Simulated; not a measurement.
# CuC2N2S2, PBE: a self-consistent calculation at fixed positions

Program: an electronic-structure code (development build), plane waves with its own PAW datasets. The cell is strained, with displaced atoms. It was generated, and needn't be a real material.

## Input

Lengths are in Å, energies in eV and positions fractional. Keys for the starting density, mixing and convergence are left out.

```yaml
crystal:
  lattice:
    - [3.976252, -0.014244, -0.011862]
    - [1.667218, 5.29953, 0.015932]
    - [0.507252, 1.15242, 6.049475]
  atoms:
    - { symbol: Cu, position: [0.019821, 0.008785, 0.010582] }
    - { symbol: C, position: [0.224058, 0.502704, 0.803899] }
    - { symbol: C, position: [0.747993, 0.483998, 0.225497] }
    - { symbol: "N", position: [0.836798, 0.276963, 0.170406] }
    - { symbol: "N", position: [0.151069, 0.700047, 0.855328] }
    - { symbol: S, position: [0.339383, 0.221253, 0.723856] }
    - { symbol: S, position: [0.686271, 0.77121, 0.273316] }
kpoints:
  mp_grid: { grid: [5, 4, 3], shift: [0.0, 0.5, 0.5] }
magnetization:
  spin_polarized: false
scf:
  occupations: { method: fermi_dirac }
  lower_state_search: "off"
hamiltonian:
  pseudopotentials: { kind: paw }
  xc: pbe
basis:
  ecutwfc: 420
```

## Result

- Free energy: -9696.8399 eV per cell, -1385.2628 eV per atom (its zero depends on the PAW datasets)
- Energy extrapolated to zero smearing: -9696.7917 eV per cell
- Valence electrons: 49
- k-points at the start of the run: 30
- Spin: not polarised

Electrons near each atom are the smooth valence density's integral over a sphere (radii in Å: Cu 1.40, C 1.06, N 1.02, S 1.32). The spheres may overlap, only waves up to 11 Å⁻¹ are summed, and the values aren't ionic charges.

| Atom | Electrons |
|---|---|
| Cu 1 | 18.64 |
| C 2 | 4.89 |
| C 3 | 4.72 |
| N 4 | 5.27 |
| N 5 | 5.36 |
| S 6 | 5.58 |
| S 7 | 5.64 |

Long-wave Fourier components of the smooth valence density, as the integral over the cell of the density times exp(-iG·r), in electrons:

| h k l | d, Å | Re | Im |
|---|---|---|---|
| 0 0 1 | 6.046 | 22.6 | -1.72 |
| 0 1 0 | 5.208 | 9.95 | -1.34 |
| 0 1 1 | 4.382 | 14.4 | -1.59 |
| 1 0 0 | 3.797 | 17.2 | -1.52 |
| 0 1 -1 | 3.619 | 13.0 | 0.74 |
| 1 1 0 | 3.600 | 14.0 | -1.87 |
| 1 1 1 | 3.320 | 7.09 | -3.81 |
| 1 0 1 | 3.243 | 31.7 | -3.53 |
| 1 0 -1 | 3.188 | 3.09 | -1.60 |
| 0 0 2 | 3.023 | 2.98 | -0.83 |
| 1 1 -1 | 2.907 | 26.8 | 0.36 |
| 0 1 2 | 2.863 | 10.3 | -2.78 |
| 1 -1 0 | 2.718 | 10.9 | -1.13 |
| 0 2 0 | 2.604 | 8.00 | -2.18 |

This state isn't known to be the ground state.
